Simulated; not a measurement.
# O4I2Bi2Li2, a composed functional: a self-consistent calculation at fixed positions

Program: an electronic-structure code (development build), plane waves with its own PAW datasets. The cell is a known structure type with other elements put in, at an estimated volume, with no exact symmetry. It was generated, and needn't be a real material.

## Input

Lengths are in Å, energies in eV and positions fractional. Keys for the starting density, mixing and convergence are left out.

```yaml
crystal:
  lattice:
    - [5.60406143, -0.00671068, 0.18606691]
    - [2.80980898, -6.57721844, 0.16455413]
    - [-0.17905307, 0.05938152, -5.4889894]
  atoms:
    - { symbol: O, position: [0.234781, 0.995345, 0.970464] }
    - { symbol: O, position: [0.767899, 0.980899, 0.483453] }
    - { symbol: O, position: [0.765117, 0.99034, 0.968767] }
    - { symbol: O, position: [0.202649, 0.013717, 0.525062] }
    - { symbol: I, position: [0.701823, 0.540423, 0.70247] }
    - { symbol: I, position: [0.241488, 0.496587, 0.241379] }
    - { symbol: Bi, position: [0.067791, 0.870247, 0.744263] }
    - { symbol: Bi, position: [0.918427, 0.189618, 0.26089] }
    - { symbol: Li, position: [0.404902, 0.203557, 0.739786] }
    - { symbol: Li, position: [0.590581, 0.757754, 0.261018] }
kpoints:
  mp_grid: { grid: [4, 3, 4], shift: [0.5, 0.0, 0.5] }
magnetization:
  spin_polarized: false
scf:
  occupations: { method: fermi_dirac }
  lower_state_search: "off"
hamiltonian:
  pseudopotentials: { kind: paw }
  xc: { exchange: r2scan, correlation: pbe }
basis:
  ecutwfc: 500
```

## Result

- Free energy: -42556.7164 eV per cell, -4255.6716 eV per atom (its zero depends on the PAW datasets)
- Energy extrapolated to zero smearing: -42556.6561 eV per cell
- Valence electrons: 94
- k-points at the start of the run: 24
- Spin: not polarised

Electrons near each atom are the smooth valence density's integral over a sphere (radii in Å: O 0.95, I 1.40, Bi 1.40, Li 1.40). The spheres may overlap, only waves up to 11 Å⁻¹ are summed, and the values aren't ionic charges.

| Atom | Electrons |
|---|---|
| O 1 | 5.72 |
| O 2 | 5.61 |
| O 3 | 5.62 |
| O 4 | 5.77 |
| I 5 | 15.12 |
| I 6 | 15.13 |
| Bi 7 | 13.31 |
| Bi 8 | 12.60 |
| Li 9 | 2.37 |
| Li 10 | 2.32 |

Long-wave Fourier components of the smooth valence density, as its integral over the cell times exp(-iG·r), in electrons:

| h k l | d, Å | Re | Im |
|---|---|---|---|
| 0 1 0 | 6.573 | 7.65 | 1.75 |
| 0 0 1 | 5.479 | -5.06 | 1.77 |
| 1 1 0 | 5.151 | 17.9 | -3.11 |
| 1 0 0 | 5.146 | 16.4 | 0.50 |
| 0 1 -1 | 4.254 | 18.6 | -7.39 |
| 0 1 1 | 4.165 | -13.7 | 6.64 |
| 1 1 -1 | 3.889 | -13.6 | 1.70 |
| 1 0 -1 | 3.852 | 10.4 | -1.08 |
| 1 0 1 | 3.657 | -11.4 | -7.65 |
| 1 1 1 | 3.630 | 10.9 | 6.96 |
| 1 2 0 | 3.452 | 6.54 | 0.19 |
| 1 -1 0 | 3.448 | 12.7 | 2.08 |
| 0 2 0 | 3.286 | 29.2 | -1.77 |
| 1 2 -1 | 2.999 | 35.9 | -8.82 |

This state isn't known to be the ground state.
